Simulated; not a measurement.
# LiY2NiO5MgS2H2, a composed functional: a self-consistent calculation at fixed positions

Program: an electronic-structure code (development build), plane waves with its own PAW datasets. The cell is a stack of two films. It was generated, and needn't be a real material.

## Input

Lengths are in Å, energies in eV and positions fractional. Keys for the starting density, mixing and convergence are left out.

```yaml
crystal:
  lattice:
    - [3.442446, -0.001344, 0.012808]
    - [0.00205, -5.285289, -0.001109]
    - [0.033093, 0.001879, 8.912189]
  atoms:
    - { symbol: Li, position: [0.578421, 0.753502, 0.082965] }
    - { symbol: "Y", position: [0.07426, 0.758715, 0.409602] }
    - { symbol: "Y", position: [0.547383, 0.269199, 0.305744] }
    - { symbol: Ni, position: [0.05715, 0.254039, 0.101527] }
    - { symbol: O, position: [0.576669, 0.992012, 0.468404] }
    - { symbol: O, position: [0.570193, 0.510471, 0.468944] }
    - { symbol: O, position: [0.056012, 0.00916, 0.244029] }
    - { symbol: O, position: [0.066222, 0.510093, 0.256636] }
    - { symbol: O, position: [0.566058, 0.257188, 0.080682] }
    - { symbol: Mg, position: [0.31344, 0.436636, 0.640921] }
    - { symbol: S, position: [0.286707, 0.243307, 0.887795] }
    - { symbol: S, position: [0.856751, 0.655917, 0.756776] }
    - { symbol: H, position: [0.371956, 0.02876, 0.871131] }
    - { symbol: H, position: [0.791925, 0.835414, 0.763071] }
kpoints:
  mp_grid: { grid: [5, 4, 2], shift: [0.5, 0.5, 0.0] }
magnetization:
  spin_polarized: false
scf:
  occupations: { method: fermi_dirac }
  lower_state_search: "off"
hamiltonian:
  pseudopotentials: { kind: paw }
  xc: { exchange: { rpw86: 0.62, pbe: 0.38 }, correlation: vwn5 }
basis:
  ecutwfc: 420
```

## Result

- Free energy: -20652.6569 eV per cell, -1475.1898 eV per atom (its zero depends on the PAW datasets)
- Energy extrapolated to zero smearing: -20652.5589 eV per cell
- Valence electrons: 97
- k-points at the start of the run: 20
- Spin: not polarised

Electrons near each atom are the smooth valence density's integral over a sphere (radii in Å: Li 1.40, Y 1.40, Ni 1.38, O 0.95, Mg 1.40, S 1.32, H 0.66). The spheres may overlap, only waves up to 11 Å⁻¹ are summed, and the values aren't ionic charges.

| Atom | Electrons |
|---|---|
| Li 1 | 2.32 |
| Y 2 | 9.88 |
| Y 3 | 10.07 |
| Ni 4 | 19.78 |
| O 5 | 5.81 |
| O 6 | 5.98 |
| O 7 | 5.91 |
| O 8 | 5.96 |
| O 9 | 5.99 |
| Mg 10 | 9.83 |
| S 11 | 6.03 |
| S 12 | 6.10 |
| H 13 | 0.99 |
| H 14 | 1.26 |

Long-wave Fourier components of the smooth valence density, as its integral over the cell times exp(-iG·r), in electrons:

| h k l | d, Å | Re | Im |
|---|---|---|---|
| 0 0 1 | 8.912 | -2.88 | -25.2 |
| 0 1 0 | 5.285 | -10.2 | -22.1 |
| 0 1 -1 | 4.547 | 17.9 | -14.7 |
| 0 1 1 | 4.545 | -7.47 | -27.3 |
| 0 0 2 | 4.456 | -0.99 | -7.90 |
| 1 0 0 | 3.442 | 5.28 | -9.61 |
| 0 1 -2 | 3.408 | 21.2 | -8.29 |
| 0 1 2 | 3.406 | -14.4 | 5.75 |
| 1 0 1 | 3.219 | 12.9 | -12.8 |
| 1 0 -1 | 3.203 | 12.4 | 8.31 |
| 0 0 3 | 2.971 | -2.85 | -15.0 |
| 1 1 0 | 2.885 | -5.07 | 7.09 |
| 1 -1 0 | 2.884 | 9.44 | 2.42 |
| 1 1 1 | 2.750 | -12.7 | -22.3 |

This state isn't known to be the ground state.
